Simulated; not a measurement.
# Bi4O8Ho2Br2, PBE: a self-consistent calculation at fixed positions

Program: an electronic-structure code (development build), plane waves with its own PAW datasets. The cell is a slab in vacuum. It was generated, and needn't be a real material.

## Input

Lengths are in Å, energies in eV and positions fractional. Keys for the starting density, mixing and convergence are left out.

```yaml
crystal:
  lattice:
    - [4.010529, 0.0, 0.0]
    - [-0.148951, -3.941982, 0.0]
    - [0.0, 0.0, 29.740672]
  atoms:
    - { symbol: Bi, position: [0.459577, 0.50992, 0.105182] }
    - { symbol: Bi, position: [0.409031, 0.50209, 0.413193] }
    - { symbol: Bi, position: [0.427141, 0.449791, 0.275598] }
    - { symbol: Bi, position: [0.3639, 0.482499, 0.578169] }
    - { symbol: O, position: [0.46193, 0.940849, 0.14067] }
    - { symbol: O, position: [0.376546, 0.953623, 0.458198] }
    - { symbol: O, position: [0.96833, 0.568266, 0.144245] }
    - { symbol: O, position: [0.896912, 0.522849, 0.453155] }
    - { symbol: O, position: [0.439742, 0.003459, 0.238521] }
    - { symbol: O, position: [0.395195, 0.971061, 0.539148] }
    - { symbol: O, position: [0.919192, 0.465149, 0.241187] }
    - { symbol: O, position: [0.886421, 0.460176, 0.539151] }
    - { symbol: Ho, position: [0.934227, 0.963458, 0.187838] }
    - { symbol: Ho, position: [0.930853, 0.008429, 0.494784] }
    - { symbol: Br, position: [0.006229, 0.006566, 0.034649] }
    - { symbol: Br, position: [0.937746, 0.956492, 0.344007] }
kpoints:
  mp_grid: { grid: [5, 5, 1], shift: [0.5, 0.0, 0.0] }
magnetization:
  spin_polarized: false
scf:
  occupations: { method: fermi_dirac }
  lower_state_search: "off"
hamiltonian:
  pseudopotentials: { kind: paw }
  xc: pbe
basis:
  ecutwfc: 420
```

## Result

- Free energy: -82331.6057 eV per cell, -5145.7254 eV per atom (its zero depends on the PAW datasets)
- Energy extrapolated to zero smearing: -82330.8955 eV per cell
- Valence electrons: 164
- k-points at the start of the run: 13
- Spin: not polarised

Electrons near each atom are the smooth valence density's integral over a sphere (radii in Å: Bi 1.40, O 0.95, Ho 1.40, Br 1.40). The spheres may overlap, only waves up to 11 Å⁻¹ are summed, and the values aren't ionic charges.

| Atom | Electrons |
|---|---|
| Bi 1 | 12.74 |
| Bi 2 | 12.59 |
| Bi 3 | 12.76 |
| Bi 4 | 12.69 |
| O 5 | 5.71 |
| O 6 | 5.67 |
| O 7 | 5.69 |
| O 8 | 5.64 |
| O 9 | 5.65 |
| O 10 | 5.62 |
| O 11 | 5.63 |
| O 12 | 5.63 |
| Ho 13 | 18.96 |
| Ho 14 | 19.12 |
| Br 15 | 5.94 |
| Br 16 | 6.05 |

Long-wave Fourier components of the smooth valence density, as its integral over the cell times exp(-iG·r), in electrons:

| h k l | d, Å | Re | Im |
|---|---|---|---|
| 0 0 1 | 29.741 | -41.3 | -73.4 |
| 0 0 2 | 14.870 | 20.3 | -30.7 |
| 0 0 3 | 9.914 | -55.6 | 5.70 |
| 0 0 4 | 7.435 | 17.6 | 5.66 |
| 0 0 5 | 5.948 | -4.66 | 0.52 |
| 0 0 6 | 4.957 | -4.95 | 2.51 |
| 0 0 7 | 4.249 | 12.0 | 2.95 |
| 1 0 0 | 4.008 | 3.84 | -5.13 |
| 1 0 1 | 3.972 | 2.16 | 2.38 |
| 1 0 -1 | 3.972 | -3.29 | 7.11 |
| 0 1 0 | 3.942 | 0.78 | 4.97 |
| 0 1 1 | 3.908 | 7.76 | 0.56 |
| 0 1 -1 | 3.908 | -1.71 | 7.08 |
| 1 0 2 | 3.870 | 5.05 | -4.77 |

This state isn't known to be the ground state.
